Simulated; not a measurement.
# Ru2Si2Lu, PBEsol with spin-orbit coupling: a self-consistent calculation at fixed positions

Program: an electronic-structure code (development build), plane waves with its own PAW datasets. The cell is a known structure type with other elements put in, then strained and with its atoms displaced. It was generated, and needn't be a real material.

## Input

Lengths are in Å, energies in eV and positions fractional. Keys for the starting density, mixing and convergence are left out.

```yaml
crystal:
  lattice:
    - [-0.040816, 3.987968, -0.098235]
    - [3.97452, -0.040816, 0.033047]
    - [1.927049, 2.091895, -4.851625]
  atoms:
    - { symbol: Ru, position: [0.74256, 0.253384, 0.504988], spin: 2, spin_axis: [0.34266, 0.37197, -0.86269] }
    - { symbol: Ru, position: [0.258518, 0.731564, 0.507659], spin: 2, spin_axis: [0.34266, 0.37197, -0.86269] }
    - { symbol: Si, position: [0.360156, 0.402725, 0.26443] }
    - { symbol: Si, position: [0.600868, 0.627406, 0.75685] }
    - { symbol: Lu, position: [0.98519, 0.008792, 0.006918] }
kpoints:
  mp_grid: { grid: [5, 5, 4], shift: [0.0, 0.0, 0.5] }
magnetization:
  noncollinear: true
  spin_orbit: true
scf:
  occupations: { method: fermi_dirac }
hamiltonian:
  pseudopotentials: { kind: paw_fr }
  xc: pbesol
basis:
  ecutwfc: 420
```

## Result

- Free energy: -27511.1266 eV per cell, -5502.2253 eV per atom (its zero depends on the PAW datasets)
- Energy extrapolated to zero smearing: -27511.0815 eV per cell
- Valence electrons: 65
- k-points at the start of the run: 100
- Spin: spinor wavefunctions, with every site's spin moment under 0.01 μB

Electrons near each atom are the smooth valence density's integral over a sphere (radii in Å: Ru 1.40, Si 1.40, Lu 1.40). The spheres may overlap, only waves up to 11 Å⁻¹ are summed, and the values aren't ionic charges.

| Atom | Electrons |
|---|---|
| Ru 1 | 15.71 |
| Ru 2 | 15.77 |
| Si 3 | 4.45 |
| Si 4 | 4.25 |
| Lu 5 | 22.91 |

Long-wave Fourier components of the smooth valence density, as its integral over the cell times exp(-iG·r), in electrons:

| h k l | d, Å | Re | Im |
|---|---|---|---|
| 0 0 1 | 4.814 | -5.17 | 0.12 |
| 1 0 1 | 3.746 | 18.2 | 0.77 |
| 0 1 0 | 3.694 | 14.8 | -0.88 |
| 0 1 1 | 3.653 | 18.2 | -1.52 |
| 1 0 0 | 3.619 | 15.3 | 1.46 |
| 1 -1 0 | 2.842 | 0.01 | 3.86 |
| 1 1 1 | 2.786 | 0.10 | -0.25 |
| 1 0 2 | 2.561 | 15.4 | 0.17 |
| 0 1 -1 | 2.516 | 17.3 | -0.11 |
| 1 -1 1 | 2.498 | 30.9 | 0.13 |
| 0 1 2 | 2.478 | 15.0 | -2.32 |
| 1 0 -1 | 2.442 | 16.2 | 2.21 |
| 1 1 2 | 2.436 | 30.1 | -1.25 |
| 0 0 2 | 2.407 | 28.8 | -2.34 |

This state isn't known to be the ground state.
